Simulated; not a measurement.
# WCu2Se4, r2SCAN with spin-orbit coupling: a self-consistent calculation at fixed positions

Program: an electronic-structure code (development build), plane waves with its own PAW datasets. The cell is a known structure type with other elements put in, then strained and with its atoms displaced. It was generated, and needn't be a real material.

## Input

Lengths are in Å, energies in eV and positions fractional. Keys for the starting density, mixing and convergence are left out.

```yaml
crystal:
  lattice:
    - [-0.120973, 5.781451, 0.03059]
    - [5.721885, -0.120973, 0.020706]
    - [2.78131, 2.801953, -5.230247]
  atoms:
    - { symbol: W, position: [0.005199, 0.001126, 0.004039] }
    - { symbol: Cu, position: [0.999467, 0.502896, 0.004759] }
    - { symbol: Cu, position: [0.497251, 0.000248, 0.004466] }
    - { symbol: Se, position: [0.353537, 0.354231, 0.769111] }
    - { symbol: Se, position: [0.645173, 0.122252, 0.236706] }
    - { symbol: Se, position: [0.883488, 0.879382, 0.757677] }
    - { symbol: Se, position: [0.116596, 0.643843, 0.237848] }
kpoints:
  mp_grid: { grid: [4, 4, 4], shift: [0.5, 0.5, 0.5] }
magnetization:
  noncollinear: true
  spin_orbit: true
scf:
  occupations: { method: fermi_dirac, width: 0.0227 }
hamiltonian:
  pseudopotentials: { kind: paw_fr }
  xc: r2scan
basis:
  ecutwfc: 500
```

## Result

- Free energy: -45533.7923 eV per cell, -6504.8275 eV per atom (its zero depends on the PAW datasets)
- Energy extrapolated to zero smearing: -45533.7923 eV per cell
- Valence electrons: 116
- k-points at the start of the run: 32
- Spin: spinor wavefunctions, with every site's spin moment under 0.01 μB

Electrons near each atom are the smooth valence density's integral over a sphere (radii in Å: W 1.40, Cu 1.40, Se 1.40). The spheres may overlap, only waves up to 11 Å⁻¹ are summed, and the values aren't ionic charges.

| Atom | Electrons |
|---|---|
| W 1 | 12.82 |
| Cu 2 | 18.79 |
| Cu 3 | 18.73 |
| Se 4 | 15.31 |
| Se 5 | 15.24 |
| Se 6 | 15.21 |
| Se 7 | 15.30 |

Long-wave Fourier components of the smooth valence density, as its integral over the cell times exp(-iG·r), in electrons:

| h k l | d, Å | Re | Im |
|---|---|---|---|
| 0 0 1 | 5.256 | 49.9 | -1.31 |
| 1 0 0 | 5.086 | 14.5 | -0.66 |
| 1 0 1 | 5.040 | 13.7 | -1.40 |
| 0 1 0 | 5.039 | 13.8 | 0.01 |
| 0 1 1 | 5.007 | 13.0 | -0.56 |
| 1 -1 0 | 4.152 | -22.6 | -1.54 |
| 1 1 1 | 3.981 | -22.6 | -0.09 |
| 1 -1 -1 | 3.262 | -22.0 | -46.9 |
| 1 -1 1 | 3.255 | -22.2 | 45.1 |
| 1 1 0 | 3.193 | -22.2 | 44.3 |
| 1 1 2 | 3.154 | -22.1 | -43.6 |
| 1 0 -1 | 3.010 | 4.26 | -0.90 |
| 0 1 -1 | 2.998 | 4.83 | -0.55 |
| 1 0 2 | 2.982 | 5.73 | -1.88 |

This state isn't known to be the ground state.
